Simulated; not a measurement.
# WO6CoSr2, r2SCAN: a self-consistent calculation at fixed positions

Program: an electronic-structure code (development build), plane waves with its own PAW datasets. The cell is a known structure type with other elements put in, then strained and with its atoms displaced. It was generated, and needn't be a real material.

## Input

Lengths are in Å, energies in eV and positions fractional. Keys for the starting density, mixing and convergence are left out.

```yaml
crystal:
  lattice:
    - [0.199847, 4.207291, 3.969637]
    - [4.032777, 0.187843, 3.981641]
    - [3.986396, 4.172914, 0.234224]
  atoms:
    - { symbol: W, position: [0.987317, 0.994903, 7.0e-06] }
    - { symbol: O, position: [0.750084, 0.233641, 0.292739] }
    - { symbol: O, position: [0.265145, 0.741165, 0.234965] }
    - { symbol: O, position: [0.259364, 0.745499, 0.757899] }
    - { symbol: O, position: [0.748683, 0.275924, 0.740776] }
    - { symbol: O, position: [0.231207, 0.248911, 0.778838] }
    - { symbol: O, position: [0.746289, 0.746236, 0.251531] }
    - { symbol: Co, position: [0.48, 0.503865, 0.499439] }
    - { symbol: Sr, position: [0.25374, 0.273982, 0.254743] }
    - { symbol: Sr, position: [0.740966, 0.75043, 0.752134] }
kpoints:
  mp_grid: { grid: [4, 4, 4], shift: [0.0, 0.5, 0.0] }
magnetization:
  spin_polarized: false
scf:
  occupations: { method: fermi_dirac }
  lower_state_search: "off"
hamiltonian:
  pseudopotentials: { kind: paw }
  xc: r2scan
basis:
  ecutwfc: 500
```

## Result

- Free energy: -26058.8367 eV per cell, -2605.8837 eV per atom (its zero depends on the PAW datasets)
- Energy extrapolated to zero smearing: -26058.7555 eV per cell
- Valence electrons: 87
- k-points at the start of the run: 32
- Spin: not polarised

Electrons near each atom are the smooth valence density's integral over a sphere (radii in Å: W 1.40, O 0.95, Co 1.39, Sr 1.40). The spheres may overlap, only waves up to 11 Å⁻¹ are summed, and the values aren't ionic charges.

| Atom | Electrons |
|---|---|
| W 1 | 13.03 |
| O 2 | 5.73 |
| O 3 | 5.72 |
| O 4 | 5.77 |
| O 5 | 5.70 |
| O 6 | 5.77 |
| O 7 | 5.78 |
| Co 8 | 17.35 |
| Sr 9 | 8.03 |
| Sr 10 | 8.04 |

Long-wave Fourier components of the smooth valence density, as the integral over the cell of the density times exp(-iG·r), in electrons:

| h k l | d, Å | Re | Im |
|---|---|---|---|
| 1 1 1 | 4.803 | -2.85 | -0.60 |
| 0 1 0 | 4.516 | -6.42 | 0.79 |
| 1 0 0 | 4.485 | -5.39 | -0.98 |
| 0 0 1 | 4.432 | -4.75 | 0.03 |
| 1 0 1 | 4.089 | 20.9 | 0.06 |
| 0 1 1 | 3.902 | 21.1 | 1.57 |
| 1 1 0 | 3.849 | 21.1 | 1.61 |
| 2 1 1 | 2.881 | 18.4 | 2.25 |
| 1 1 2 | 2.875 | 19.1 | 2.26 |
| 1 2 1 | 2.829 | 18.2 | 0.45 |
| 1 -1 0 | 2.774 | 18.2 | 4.12 |
| 0 1 -1 | 2.730 | 17.8 | 1.46 |
| 1 0 -1 | 2.659 | 17.6 | -1.20 |
| 2 1 2 | 2.522 | -8.56 | -1.07 |

This state isn't known to be the ground state. Spin polarisation was switched off, and a magnetic state may lie much lower.
